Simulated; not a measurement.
# Cr2P8, a composed functional: a self-consistent calculation at fixed positions

Program: an electronic-structure code (development build), plane waves with its own PAW datasets. The cell is a known structure type with other elements put in, then strained and with its atoms displaced. It was generated, and needn't be a real material.

## Input

Lengths are in Å, energies in eV and positions fractional. Keys for the starting density, mixing and convergence are left out.

```yaml
crystal:
  lattice:
    - [5.121703, -0.093297, 0.103115]
    - [2.658653, -5.660552, -0.007858]
    - [1.87195, -0.094128, -5.356975]
  atoms:
    - { symbol: Cr, position: [0.054078, 0.866319, 0.762846] }
    - { symbol: Cr, position: [0.943077, 0.127513, 0.260506] }
    - { symbol: P, position: [0.361162, 0.833632, 0.312452] }
    - { symbol: P, position: [0.822429, 0.813072, 0.175634] }
    - { symbol: P, position: [0.638762, 0.169071, 0.683229] }
    - { symbol: P, position: [0.195838, 0.157029, 0.829479] }
    - { symbol: P, position: [0.470127, 0.570245, 0.819951] }
    - { symbol: P, position: [0.955992, 0.538781, 0.705836] }
    - { symbol: P, position: [0.51729, 0.42639, 0.178469] }
    - { symbol: P, position: [0.05756, 0.438485, 0.332549] }
kpoints:
  mp_grid: { grid: [4, 3, 4], shift: [0.5, 0.0, 0.5] }
magnetization:
  spin_polarized: false
scf:
  occupations: { method: fermi_dirac }
  lower_state_search: "off"
hamiltonian:
  pseudopotentials: { kind: paw }
  xc:
    exchange: { pbe: { weight: 1.0, kappa: 0.947, mu: 0.2221 } }
    correlation: lyp
basis:
  ecutwfc: 420
```

## Result

- Free energy: -12826.2173 eV per cell, -1282.6217 eV per atom (its zero depends on the PAW datasets)
- Energy extrapolated to zero smearing: -12826.1724 eV per cell
- Valence electrons: 68
- k-points at the start of the run: 24
- Spin: not polarised

Electrons near each atom are the smooth valence density's integral over a sphere (radii in Å: Cr 1.40, P 1.39). The spheres may overlap, only waves up to 11 Å⁻¹ are summed, and the values aren't ionic charges.

| Atom | Electrons |
|---|---|
| Cr 1 | 14.01 |
| Cr 2 | 13.95 |
| P 3 | 4.79 |
| P 4 | 4.83 |
| P 5 | 4.83 |
| P 6 | 4.86 |
| P 7 | 4.99 |
| P 8 | 4.95 |
| P 9 | 4.96 |
| P 10 | 4.98 |

Long-wave Fourier components of the smooth valence density, as the integral over the cell of the density times exp(-iG·r), in electrons:

| h k l | d, Å | Re | Im |
|---|---|---|---|
| 0 1 0 | 5.610 | 10.4 | 0.05 |
| 0 0 1 | 5.393 | 1.01 | 0.23 |
| 1 1 0 | 4.510 | 18.6 | 0.55 |
| 1 0 0 | 4.423 | 19.8 | -0.43 |
| 1 1 1 | 4.111 | -7.38 | 0.49 |
| 1 0 1 | 3.996 | 5.51 | -0.43 |
| 0 1 1 | 3.932 | -11.0 | 1.22 |
| 0 1 -1 | 3.845 | 11.2 | 1.93 |
| 1 1 -1 | 3.044 | 9.77 | 0.88 |
| 1 0 -1 | 3.037 | -7.47 | -0.59 |
| 1 2 0 | 3.005 | 5.85 | -0.07 |
| 1 -1 0 | 2.928 | 7.25 | -0.22 |
| 1 2 1 | 2.895 | -24.9 | 0.08 |
| 0 2 0 | 2.805 | -0.23 | 0.05 |

This state isn't known to be the ground state. Spin polarisation was switched off, and a magnetic state may lie much lower.
